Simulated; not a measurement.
# Cl4Be2, PBE: a self-consistent calculation at fixed positions

Program: an electronic-structure code (development build), plane waves with its own PAW datasets. The cell is strained, with displaced atoms. It was generated, and needn't be a real material.

## Input

Lengths are in Å, energies in eV and positions fractional. Keys for the starting density, mixing and convergence are left out.

```yaml
crystal:
  lattice:
    - [-0.001911, -0.051995, 5.357408]
    - [5.41231, 0.17509, -0.001933]
    - [2.869561, 4.923633, -2.728448]
  atoms:
    - { symbol: Cl, position: [0.110613, 0.080102, 0.232497] }
    - { symbol: Cl, position: [0.89749, 0.885063, 0.777612] }
    - { symbol: Cl, position: [0.401862, 0.308903, 0.785693] }
    - { symbol: Cl, position: [0.606574, 0.697834, 0.201474] }
    - { symbol: Be, position: [0.235471, 0.010936, 0.991536] }
    - { symbol: Be, position: [0.735229, 0.011645, 0.988333] }
kpoints:
  mp_grid: { grid: [4, 4, 4], shift: [0.0, 0.0, 0.0] }
magnetization:
  spin_polarized: false
scf:
  occupations: { method: tetrahedron }
  lower_state_search: "off"
hamiltonian:
  pseudopotentials: { kind: paw }
  xc: pbe
basis:
  ecutwfc: 420
```

## Result

- Free energy: -4511.6357 eV per cell, -751.9393 eV per atom (its zero depends on the PAW datasets)
- Valence electrons: 32
- k-points at the start of the run: 36
- Spin: not polarised

Electrons near each atom are the smooth valence density's integral over a sphere (radii in Å: Cl 1.28, Be 1.31). The spheres may overlap, only waves up to 11 Å⁻¹ are summed, and the values aren't ionic charges.

| Atom | Electrons |
|---|---|
| Cl 1 | 6.27 |
| Cl 2 | 6.25 |
| Cl 3 | 6.38 |
| Cl 4 | 6.35 |
| Be 5 | 2.46 |
| Be 6 | 2.77 |

Long-wave Fourier components of the smooth valence density, as its integral over the cell times exp(-iG·r), in electrons:

| h k l | d, Å | Re | Im |
|---|---|---|---|
| 0 1 1 | 4.848 | 6.12 | -0.19 |
| 0 0 1 | 4.802 | 6.57 | 0.17 |
| 1 0 -1 | 4.718 | -0.64 | 0.61 |
| 1 0 0 | 4.639 | -0.18 | 0.04 |
| 0 1 0 | 4.582 | 7.04 | 0.90 |
| 1 1 0 | 3.805 | -0.06 | 0.38 |
| 1 -1 -1 | 3.804 | -1.05 | -0.06 |
| 1 -1 -2 | 3.074 | -14.1 | 1.15 |
| 1 1 1 | 3.030 | -13.6 | -0.26 |
| 1 1 -1 | 2.936 | 12.4 | 0.26 |
| 1 -1 0 | 2.897 | 12.1 | -0.91 |
| 0 1 2 | 2.837 | -0.40 | 0.03 |
| 1 0 -2 | 2.772 | -1.20 | -0.32 |
| 1 0 1 | 2.724 | -0.82 | 0.17 |

This state isn't known to be the ground state.
